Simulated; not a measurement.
# Ba2Ti2O6, PBE +U: a self-consistent calculation at fixed positions

Program: an electronic-structure code (development build), plane waves with its own PAW datasets. The cell matches entry 9014774 of the Crystallography Open Database, at 1.001 times its volume per atom.

## Input

Lengths are in Å, energies in eV and positions fractional. Keys for the starting density, mixing and convergence are left out.

```yaml
crystal:
  lattice:
    - [-3.99122376, -2.83536936, 2.84187136]
    - [0.0, 0.0, 5.68374271]
    - [-3.99122376, 2.83536936, 2.84187136]
  atoms:
    - { symbol: Ba, position: [0.0, 0.0, 0.0] }
    - { symbol: Ba, position: [0.5, 0.5, 0.5] }
    - { symbol: Ti, position: [0.25, 0.26, 0.25] }
    - { symbol: Ti, position: [0.75, 0.76, 0.75] }
    - { symbol: O, position: [0.0, 0.49, 0.0] }
    - { symbol: O, position: [0.5, 0.99, 0.5] }
    - { symbol: O, position: [0.497, 0.487, 0.003] }
    - { symbol: O, position: [0.997, 0.987, 0.503] }
    - { symbol: O, position: [0.003, 0.487, 0.497] }
    - { symbol: O, position: [0.503, 0.987, 0.997] }
kpoints:
  mp_grid: { grid: [4, 4, 4], shift: [0.5, 0.0, 0.5] }
magnetization:
  spin_polarized: true
scf:
  occupations: { method: methfessel_paxton, width: 0.0123 }
hamiltonian:
  pseudopotentials: { kind: paw }
  xc: pbe
  hubbard:
    projectors: all-electron-ortho-atomic
    sites: [{ species: Ti, l: d, u: 2.21, j: 0.47 }]
basis:
  ecutwfc: 420
```

## Result

- Free energy: -20316.0880 eV per cell, -2031.6088 eV per atom (its zero depends on the PAW datasets)
- Energy extrapolated to zero smearing: -20316.0880 eV per cell
- Valence electrons: 80
- k-points at the start of the run: 17
- Spin: collinear, with every site's spin moment under 0.01 μB

Electrons near each atom are the smooth valence density's integral over a sphere (radii in Å: Ba 1.40, Ti 1.40, O 0.95). The spheres may overlap, only waves up to 11 Å⁻¹ are summed, and the values aren't ionic charges.

| Atom | Electrons |
|---|---|
| Ba 1 | 7.46 |
| Ba 2 | 7.46 |
| Ti 3 | 11.73 |
| Ti 4 | 11.73 |
| O 5 | 5.71 |
| O 6 | 5.71 |
| O 7 | 5.72 |
| O 8 | 5.72 |
| O 9 | 5.72 |
| O 10 | 5.72 |

Long-wave Fourier components of the smooth valence density, as its integral over the cell times exp(-iG·r), in electrons:

| h k l | d, Å | Re | Im |
|---|---|---|---|
| 1 1 0 | 4.014 | -17.0 | 0.86 |
| 0 1 1 | 4.014 | -17.0 | 0.86 |
| 1 0 1 | 3.991 | -17.0 | 0.00 |
| 1 2 1 | 2.842 | 11.2 | -3.55 |
| 1 0 -1 | 2.835 | 11.1 | 0.00 |
| 0 1 -1 | 2.830 | 11.0 | -1.77 |
| 1 1 2 | 2.830 | 11.0 | -1.77 |
| 1 -1 0 | 2.830 | 11.0 | 1.77 |
| 2 1 1 | 2.830 | 11.0 | -1.77 |
| 0 2 0 | 2.315 | 14.0 | 4.78 |
| 2 2 2 | 2.315 | 14.0 | 4.78 |
| 2 0 0 | 2.312 | 14.1 | 0.00 |
| 0 0 2 | 2.312 | 14.1 | 0.00 |
| 2 2 0 | 2.007 | 29.5 | 1.60 |

This state isn't known to be the ground state.
